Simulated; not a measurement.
# W2O8Bi2, a composed functional: a self-consistent calculation at fixed positions

Program: an electronic-structure code (development build), plane waves with its own PAW datasets. The cell is a known structure type with other elements put in, at an estimated volume. It was generated, and needn't be a real material.

## Input

Lengths are in Å, energies in eV and positions fractional. Keys for the starting density, mixing and convergence are left out.

```yaml
crystal:
  lattice:
    - [0.0, 5.52587315, 0.0]
    - [5.52587315, 0.0, 0.0]
    - [2.76293608, 2.76293608, -6.08850768]
  atoms:
    - { symbol: W, position: [0.375, 0.125, 0.75] }
    - { symbol: W, position: [0.625, 0.875, 0.25] }
    - { symbol: O, position: [0.79, 0.61, 0.222] }
    - { symbol: O, position: [0.11, 0.988, 0.722] }
    - { symbol: O, position: [0.488, 0.168, 0.222] }
    - { symbol: O, position: [0.668, 0.29, 0.722] }
    - { symbol: O, position: [0.21, 0.39, 0.778] }
    - { symbol: O, position: [0.89, 0.012, 0.278] }
    - { symbol: O, position: [0.512, 0.832, 0.778] }
    - { symbol: O, position: [0.332, 0.71, 0.278] }
    - { symbol: Bi, position: [0.875, 0.625, 0.75] }
    - { symbol: Bi, position: [0.125, 0.375, 0.25] }
kpoints:
  mp_grid: { grid: [4, 4, 3], shift: [0.5, 0.5, 0.0] }
magnetization:
  spin_polarized: false
scf:
  occupations: { method: gaussian, width: 0.2618 }
  lower_state_search: "off"
hamiltonian:
  pseudopotentials: { kind: paw }
  xc: { exchange: r2scan, correlation: pbe }
basis:
  ecutwfc: 500
```

## Result

- Free energy: -50150.0523 eV per cell, -4179.1710 eV per atom (its zero depends on the PAW datasets)
- Energy extrapolated to zero smearing: -50149.9950 eV per cell
- Valence electrons: 106
- k-points at the start of the run: 24
- Spin: not polarised

Electrons near each atom are the smooth valence density's integral over a sphere (radii in Å: W 1.40, O 0.95, Bi 1.40). The spheres may overlap, only waves up to 11 Å⁻¹ are summed, and the values aren't ionic charges.

| Atom | Electrons |
|---|---|
| W 1 | 14.29 |
| W 2 | 14.29 |
| O 3 | 5.85 |
| O 4 | 5.85 |
| O 5 | 5.85 |
| O 6 | 5.85 |
| O 7 | 5.85 |
| O 8 | 5.85 |
| O 9 | 5.85 |
| O 10 | 5.85 |
| Bi 11 | 12.48 |
| Bi 12 | 12.48 |

Long-wave Fourier components of the smooth valence density, as its integral over the cell times exp(-iG·r), in electrons:

| h k l | d, Å | Re | Im |
|---|---|---|---|
| 0 1 0 | 5.032 | 4.21 | 0.00 |
| 1 0 0 | 5.032 | -4.21 | 0.00 |
| 0 1 1 | 5.032 | 4.21 | 0.00 |
| 1 0 1 | 5.032 | 4.21 | 0.00 |
| 1 1 0 | 3.288 | -28.5 | 0.00 |
| 1 1 2 | 3.288 | 28.5 | 0.00 |
| 1 -1 1 | 3.288 | 28.5 | 0.00 |
| 1 -1 -1 | 3.288 | -28.5 | 0.00 |
| 0 1 -1 | 3.271 | -6.94 | 0.00 |
| 1 0 -1 | 3.271 | -6.94 | 0.00 |
| 0 1 2 | 3.271 | -6.94 | 0.00 |
| 1 0 2 | 3.271 | 6.94 | 0.00 |
| 0 0 2 | 3.044 | -65.2 | 0.00 |
| 0 2 1 | 2.763 | 5.75 | 0.00 |

This state isn't known to be the ground state.
